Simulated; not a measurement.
# LiCrRh6, a composed functional: a self-consistent calculation at fixed positions

Program: an electronic-structure code (development build), plane waves with its own PAW datasets. The cell is a crystal's, with a point defect. It was generated, and needn't be a real material.

## Input

Lengths are in Å, energies in eV and positions fractional. Keys for the starting density, mixing and convergence are left out.

```yaml
crystal:
  lattice:
    - [2.647109, 4.589105, -0.069235]
    - [-2.938831, 4.757531, -0.177778]
    - [0.08654, -0.113704, 4.241457]
  atoms:
    - { symbol: Li, position: [0.343982, 0.335047, 0.267737] }
    - { symbol: Cr, position: [0.669309, 0.643077, 0.768079] }
    - { symbol: Rh, position: [0.84907, 0.848059, 0.241744] }
    - { symbol: Rh, position: [0.184147, 0.631561, 0.730984] }
    - { symbol: Rh, position: [0.383854, 0.787465, 0.231824] }
    - { symbol: Rh, position: [0.151681, 0.16703, 0.738461] }
    - { symbol: Rh, position: [0.853585, 0.31829, 0.268346] }
    - { symbol: Rh, position: [0.656363, 0.143845, 0.702537] }
kpoints:
  mp_grid: { grid: [4, 4, 4], shift: [0.0, 0.0, 0.0] }
magnetization:
  spin_polarized: false
scf:
  occupations: { method: fermi_dirac }
  lower_state_search: "off"
hamiltonian:
  pseudopotentials: { kind: paw }
  xc: { exchange: { rpw86: 0.52, slater: 0.48 }, correlation: pbe }
basis:
  ecutwfc: 420
```

## Result

- Free energy: -41604.9277 eV per cell, -5200.6160 eV per atom (its zero depends on the PAW datasets)
- Energy extrapolated to zero smearing: -41604.7702 eV per cell
- Valence electrons: 119
- k-points at the start of the run: 36
- Spin: not polarised

Electrons near each atom are the smooth valence density's integral over a sphere (radii in Å: Li 1.40, Cr 1.40, Rh 1.40). The spheres may overlap, only waves up to 11 Å⁻¹ are summed, and the values aren't ionic charges.

| Atom | Electrons |
|---|---|
| Li 1 | 3.47 |
| Cr 2 | 13.61 |
| Rh 3 | 16.41 |
| Rh 4 | 16.32 |
| Rh 5 | 16.37 |
| Rh 6 | 16.34 |
| Rh 7 | 16.40 |
| Rh 8 | 16.41 |

Long-wave Fourier components of the smooth valence density, as its integral over the cell times exp(-iG·r), in electrons:

| h k l | d, Å | Re | Im |
|---|---|---|---|
| 0 1 0 | 4.916 | 3.14 | 6.60 |
| 1 0 0 | 4.664 | 5.04 | 8.74 |
| 1 1 0 | 4.662 | 7.14 | -6.60 |
| 0 0 1 | 4.235 | -4.76 | 8.32 |
| 0 1 -1 | 3.308 | -11.8 | 11.3 |
| 1 1 -1 | 3.218 | 6.86 | 2.31 |
| 1 0 1 | 3.144 | 9.72 | -4.58 |
| 1 0 -1 | 3.127 | -11.6 | 2.38 |
| 0 1 1 | 3.117 | 9.35 | 1.48 |
| 1 1 1 | 3.057 | -9.84 | -10.5 |
| 1 -1 0 | 2.788 | -6.86 | 11.3 |
| 1 2 0 | 2.786 | -9.55 | 6.34 |
| 2 1 0 | 2.648 | -7.40 | 0.86 |
| 0 2 0 | 2.458 | -26.2 | -12.3 |

This state isn't known to be the ground state.
